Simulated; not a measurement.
# Ba2MnBrO6, PBEsol +U: a self-consistent calculation at fixed positions

Program: an electronic-structure code (development build), plane waves with its own PAW datasets. The cell is a known structure type with other elements put in, then strained and with its atoms displaced. It was generated, and needn't be a real material.

## Input

Lengths are in Å, energies in eV and positions fractional. Keys for the starting density, mixing and convergence are left out.

```yaml
crystal:
  lattice:
    - [0.10725, 4.303323, 4.062069]
    - [4.34481, -0.080797, 4.250116]
    - [4.113185, 4.259745, 0.150828]
  atoms:
    - { symbol: Ba, position: [0.216665, 0.245356, 0.246961] }
    - { symbol: Ba, position: [0.744421, 0.742509, 0.758157] }
    - { symbol: Mn, position: [0.017927, 0.970124, 0.995954], spin: -2.94 }
    - { symbol: Br, position: [0.560088, 0.474754, 0.462264] }
    - { symbol: O, position: [0.778626, 0.231139, 0.298657] }
    - { symbol: O, position: [0.230755, 0.733177, 0.243884] }
    - { symbol: O, position: [0.252804, 0.765627, 0.706065] }
    - { symbol: O, position: [0.708895, 0.211112, 0.784433] }
    - { symbol: O, position: [0.312849, 0.288669, 0.704172] }
    - { symbol: O, position: [0.742467, 0.719824, 0.247855] }
kpoints:
  mp_grid: { grid: [4, 4, 4], shift: [0.0, 0.5, 0.5] }
magnetization:
  spin_polarized: true
scf:
  occupations: { method: fermi_dirac }
  lower_state_search: "off"
hamiltonian:
  pseudopotentials: { kind: paw }
  xc: pbesol
  hubbard:
    projectors: all-electron-ortho-atomic
    sites:
      - { species: Mn, l: d, u_eff: 6.61 }
      - { species: O, l: p, u_eff: 0.0 }
    v: [{ species: [Mn, O], l: [d, p], v: 0.77, r_cut: 2.393 }]
basis:
  ecutwfc: 420
```

## Result

- Free energy: -21691.1925 eV per cell, -2169.1193 eV per atom (its zero depends on the PAW datasets)
- Valence electrons: 78
- Spin: collinear
- Total spin moment of the cell: about -4.0 μB

Electrons near each atom are the smooth valence density's integral over a sphere (radii in Å: Ba 1.40, Mn 1.40, Br 1.40, O 0.95). The spheres may overlap, only waves up to 11 Å⁻¹ are summed, and the values aren't ionic charges. The spin moments are the program's own, from other spheres that don't overlap.

| Atom | Electrons | Spin moment, μB |
|---|---|---|
| Ba 1 | 7.41 | 0.00 |
| Ba 2 | 7.36 | 0.00 |
| Mn 3 | 14.15 | -3.87 |
| Br 4 | 7.59 | 0.01 |
| O 5 | 5.73 | 0.02 |
| O 6 | 5.54 | 0.17 |
| O 7 | 5.53 | 0.20 |
| O 8 | 5.54 | 0.06 |
| O 9 | 5.68 | 0.07 |
| O 10 | 5.71 | 0.07 |

Long-wave Fourier components of the smooth valence density, as its integral over the cell times exp(-iG·r), in electrons:

| h k l | d, Å | Re | Im |
|---|---|---|---|
| 0 1 0 | 5.032 | 7.32 | 1.97 |
| 1 1 1 | 4.909 | 0.34 | 1.47 |
| 1 0 0 | 4.729 | 7.13 | 0.27 |
| 0 0 1 | 4.667 | 5.37 | -0.90 |
| 1 0 1 | 4.320 | 14.6 | -5.23 |
| 0 1 1 | 4.163 | 14.8 | 6.05 |
| 1 1 0 | 4.070 | 15.8 | 3.00 |
| 1 -1 0 | 3.042 | 10.0 | -4.24 |
| 1 2 1 | 3.037 | 10.6 | 10.0 |
| 0 1 -1 | 2.973 | 10.7 | 1.16 |
| 1 1 2 | 2.956 | 11.4 | 2.85 |
| 2 1 1 | 2.952 | 11.4 | -3.16 |
| 1 0 -1 | 2.798 | 9.57 | 3.81 |
| 1 -1 1 | 2.629 | 9.54 | -2.43 |

This state isn't known to be the ground state.
